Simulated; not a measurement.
# SSc, PBE: a self-consistent calculation at fixed positions

Program: an electronic-structure code (development build), plane waves with its own PAW datasets. The cell is a known structure type with other elements put in, then strained and with its atoms displaced. It was generated, and needn't be a real material.

## Input

Lengths are in Å, energies in eV and positions fractional. Keys for the starting density, mixing and convergence are left out.

```yaml
crystal:
  lattice:
    - [0.069553, 2.499465, 2.695091]
    - [2.595495, 0.081765, 2.68288]
    - [2.642833, 2.534592, 0.034426]
  atoms:
    - { symbol: S, position: [0.484916, 0.496314, 0.521959] }
    - { symbol: Sc, position: [0.997677, 0.033092, 0.947768] }
kpoints:
  mp_grid: { grid: [6, 6, 6], shift: [0.0, 0.0, 0.5] }
magnetization:
  spin_polarized: false
scf:
  occupations: { method: fermi_dirac }
  lower_state_search: "off"
hamiltonian:
  pseudopotentials: { kind: paw }
  xc: pbe
basis:
  ecutwfc: 420
```

## Result

- Free energy: -3041.3506 eV per cell, -1520.6753 eV per atom (its zero depends on the PAW datasets)
- Energy extrapolated to zero smearing: -3041.3332 eV per cell
- Valence electrons: 17
- k-points at the start of the run: 108
- Spin: not polarised

Electrons near each atom are the smooth valence density's integral over a sphere (radii in Å: S 1.32, Sc 1.40). The spheres may overlap, only waves up to 11 Å⁻¹ are summed, and the values aren't ionic charges.

| Atom | Electrons |
|---|---|
| S 1 | 5.62 |
| Sc 2 | 9.83 |

Long-wave Fourier components of the smooth valence density, as its integral over the cell times exp(-iG·r), in electrons:

| h k l | d, Å | Re | Im |
|---|---|---|---|
| 1 1 1 | 3.045 | 3.64 | 0.94 |
| 0 0 1 | 2.992 | 3.37 | 2.46 |
| 1 0 0 | 2.934 | 3.68 | -0.16 |
| 0 1 0 | 2.914 | 3.53 | -1.36 |
| 1 1 0 | 2.671 | 7.76 | -0.86 |
| 0 1 1 | 2.582 | 7.44 | 0.45 |
| 1 0 1 | 2.474 | 6.67 | 1.69 |
| 1 2 1 | 1.864 | 4.24 | -0.27 |
| 1 0 -1 | 1.849 | 4.00 | -0.99 |
| 2 1 1 | 1.831 | 4.01 | 0.55 |
| 1 1 2 | 1.829 | 3.66 | 1.48 |
| 0 1 -1 | 1.799 | 3.41 | -1.68 |
| 1 -1 0 | 1.747 | 3.53 | 0.73 |
| 2 2 1 | 1.613 | 2.74 | -0.13 |

This state isn't known to be the ground state.
